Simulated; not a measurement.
# O8S2Hg2Se, r2SCAN: a self-consistent calculation at fixed positions

Program: an electronic-structure code (development build), plane waves with its own PAW datasets. The cell is a crystal's, with a point defect. It was generated, and needn't be a real material.

## Input

Lengths are in Å, energies in eV and positions fractional. Keys for the starting density, mixing and convergence are left out.

```yaml
crystal:
  lattice:
    - [4.978404, -0.035973, 0.002876]
    - [-0.036229, 5.040643, 0.018567]
    - [0.003956, 0.025359, 6.780358]
  atoms:
    - { symbol: O, position: [0.7108, 0.03826, 0.998513] }
    - { symbol: O, position: [0.288697, 0.539799, 0.497459] }
    - { symbol: S, position: [0.672556, 0.747567, 0.997631] }
    - { symbol: S, position: [0.329089, 0.243849, 0.495411] }
    - { symbol: O, position: [0.80101, 0.612425, 0.180978] }
    - { symbol: O, position: [0.809058, 0.607681, 0.8153] }
    - { symbol: O, position: [0.192447, 0.102126, 0.677996] }
    - { symbol: O, position: [0.186883, 0.11025, 0.322082] }
    - { symbol: Hg, position: [0.171442, 0.247641, 0.003945] }
    - { symbol: Hg, position: [0.827275, 0.749021, 0.502915] }
    - { symbol: O, position: [0.372118, 0.680514, 0.003799] }
    - { symbol: O, position: [0.626337, 0.185642, 0.499296] }
    - { symbol: Se, position: [0.815887, 0.244077, 0.279046] }
kpoints:
  mp_grid: { grid: [4, 4, 3], shift: [0.0, 0.5, 0.5] }
magnetization:
  spin_polarized: false
scf:
  occupations: { method: cold, width: 0.0232 }
  lower_state_search: "off"
hamiltonian:
  pseudopotentials: { kind: paw }
  xc: r2scan
basis:
  ecutwfc: 500
```

## Result

- Free energy: -39477.1600 eV per cell, -3036.7046 eV per atom (its zero depends on the PAW datasets)
- Energy extrapolated to zero smearing: -39477.1600 eV per cell
- Valence electrons: 116
- k-points at the start of the run: 24
- Spin: not polarised

Electrons near each atom are the smooth valence density's integral over a sphere (radii in Å: O 0.95, S 1.32, Hg 1.40, Se 1.40). The spheres may overlap, only waves up to 11 Å⁻¹ are summed, and the values aren't ionic charges.

| Atom | Electrons |
|---|---|
| O 1 | 5.96 |
| O 2 | 5.86 |
| S 3 | 9.10 |
| S 4 | 9.19 |
| O 5 | 5.92 |
| O 6 | 5.79 |
| O 7 | 5.79 |
| O 8 | 5.95 |
| Hg 9 | 18.57 |
| Hg 10 | 18.50 |
| O 11 | 5.85 |
| O 12 | 6.04 |
| Se 13 | 15.78 |

Long-wave Fourier components of the smooth valence density, as its integral over the cell times exp(-iG·r), in electrons:

| h k l | d, Å | Re | Im |
|---|---|---|---|
| 0 0 1 | 6.780 | -2.84 | -14.5 |
| 0 1 0 | 5.040 | 0.66 | -13.1 |
| 1 0 0 | 4.978 | 14.7 | 12.3 |
| 0 1 1 | 4.059 | -13.9 | -9.36 |
| 0 1 -1 | 4.031 | 12.2 | -8.79 |
| 1 0 1 | 4.015 | 9.34 | -16.9 |
| 1 0 -1 | 4.010 | -11.5 | -7.38 |
| 1 -1 0 | 3.568 | 22.4 | 2.97 |
| 1 1 0 | 3.517 | -21.2 | -7.06 |
| 0 0 2 | 3.390 | 28.7 | 3.10 |
| 1 -1 -1 | 3.163 | -5.45 | 8.25 |
| 1 -1 1 | 3.151 | 5.85 | 26.8 |
| 1 1 1 | 3.129 | -7.40 | -26.9 |
| 1 1 -1 | 3.114 | 0.93 | -6.85 |

This state isn't known to be the ground state.
